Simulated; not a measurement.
# F12Fe2Sn2, PBE +U: a self-consistent calculation at fixed positions

Program: an electronic-structure code (development build), plane waves with its own PAW datasets. The cell matches entry 1537432 of the Crystallography Open Database, at 1.032 times its volume per atom.

## Input

Lengths are in Å, energies in eV and positions fractional. Keys for the starting density, mixing and convergence are left out.

```yaml
crystal:
  lattice:
    - [5.32617371, 3.07507195, 9.47527314]
    - [-2.66308686, 1.53753598, 4.73763657]
    - [0.0, -3.07507195, 4.73763657]
  atoms:
    - { symbol: F, position: [0.2105, 0.809, 0.019] }
    - { symbol: F, position: [0.7105, 0.809, 0.019] }
    - { symbol: F, position: [0.0095, 0.421, 0.809] }
    - { symbol: F, position: [0.5095, 0.421, 0.809] }
    - { symbol: F, position: [0.4045, 0.019, 0.421] }
    - { symbol: F, position: [0.9045, 0.019, 0.421] }
    - { symbol: F, position: [0.2895, 0.191, 0.981] }
    - { symbol: F, position: [0.7895, 0.191, 0.981] }
    - { symbol: F, position: [0.4905, 0.579, 0.191] }
    - { symbol: F, position: [0.9905, 0.579, 0.191] }
    - { symbol: F, position: [0.0955, 0.981, 0.579] }
    - { symbol: F, position: [0.5955, 0.981, 0.579] }
    - { symbol: Fe, position: [0.25, 0.5, 0.5], spin: 4.0 }
    - { symbol: Fe, position: [0.75, 0.5, 0.5], spin: -4.0 }
    - { symbol: Sn, position: [0.0, 0.0, 0.0] }
    - { symbol: Sn, position: [0.5, 0.0, 0.0] }
kpoints:
  mp_grid: { grid: [2, 4, 4], shift: [0.5, 0.0, 0.0] }
magnetization:
  spin_polarized: true
scf:
  occupations: { method: fermi_dirac }
hamiltonian:
  pseudopotentials: { kind: paw }
  xc: pbe
  hubbard:
    projectors: all-electron-ortho-atomic
    sites: [{ species: Fe, l: d, u_eff: 2.53 }]
basis:
  ecutwfc: 420
```

## Result

- Free energy: -30708.2487 eV per cell, -1919.2655 eV per atom (its zero depends on the PAW datasets)
- Energy extrapolated to zero smearing: -30708.2487 eV per cell
- Valence electrons: 144
- k-points at the start of the run: 16
- Spin: collinear
- Total spin moment of the cell: about 0.0 μB

Electrons near each atom are the smooth valence density's integral over a sphere (radii in Å: F 0.96, Fe 1.40, Sn 1.40). The spheres may overlap, only waves up to 11 Å⁻¹ are summed, and the values aren't ionic charges. The spin moments are the program's own, from other spheres that don't overlap.

| Atom | Electrons | Spin moment, μB |
|---|---|---|
| F 1 | 6.67 | 0.01 |
| F 2 | 6.67 | -0.01 |
| F 3 | 6.67 | 0.01 |
| F 4 | 6.67 | -0.01 |
| F 5 | 6.67 | 0.01 |
| F 6 | 6.67 | -0.01 |
| F 7 | 6.67 | 0.01 |
| F 8 | 6.67 | -0.01 |
| F 9 | 6.67 | 0.01 |
| F 10 | 6.67 | -0.01 |
| F 11 | 6.67 | 0.01 |
| F 12 | 6.67 | -0.01 |
| Fe 13 | 14.38 | 3.69 |
| Fe 14 | 14.38 | -3.69 |
| Sn 15 | 12.56 | 0.00 |
| Sn 16 | 12.56 | 0.00 |

Long-wave Fourier components of the smooth valence density, as its integral over the cell times exp(-iG·r), in electrons:

| h k l | d, Å | Re | Im |
|---|---|---|---|
| 2 1 1 | 4.738 | -5.01 | 0.00 |
| 0 0 1 | 4.387 | 6.34 | 0.00 |
| 0 1 0 | 4.387 | 6.32 | 0.00 |
| 2 0 0 | 4.387 | 6.24 | 0.00 |
| 2 1 0 | 3.869 | 35.6 | 0.00 |
| 2 0 1 | 3.869 | 35.6 | 0.00 |
| 0 1 1 | 3.869 | 35.7 | 0.00 |
| 2 1 2 | 2.815 | 43.8 | 0.00 |
| 2 2 1 | 2.815 | 43.9 | 0.00 |
| 4 1 1 | 2.815 | 43.9 | 0.00 |
| 0 1 -1 | 2.663 | 8.39 | 0.00 |
| 2 0 -1 | 2.663 | 8.57 | 0.00 |
| 2 -1 0 | 2.663 | 8.57 | 0.00 |
| 4 2 1 | 2.420 | -15.6 | 0.00 |

This state isn't known to be the ground state.
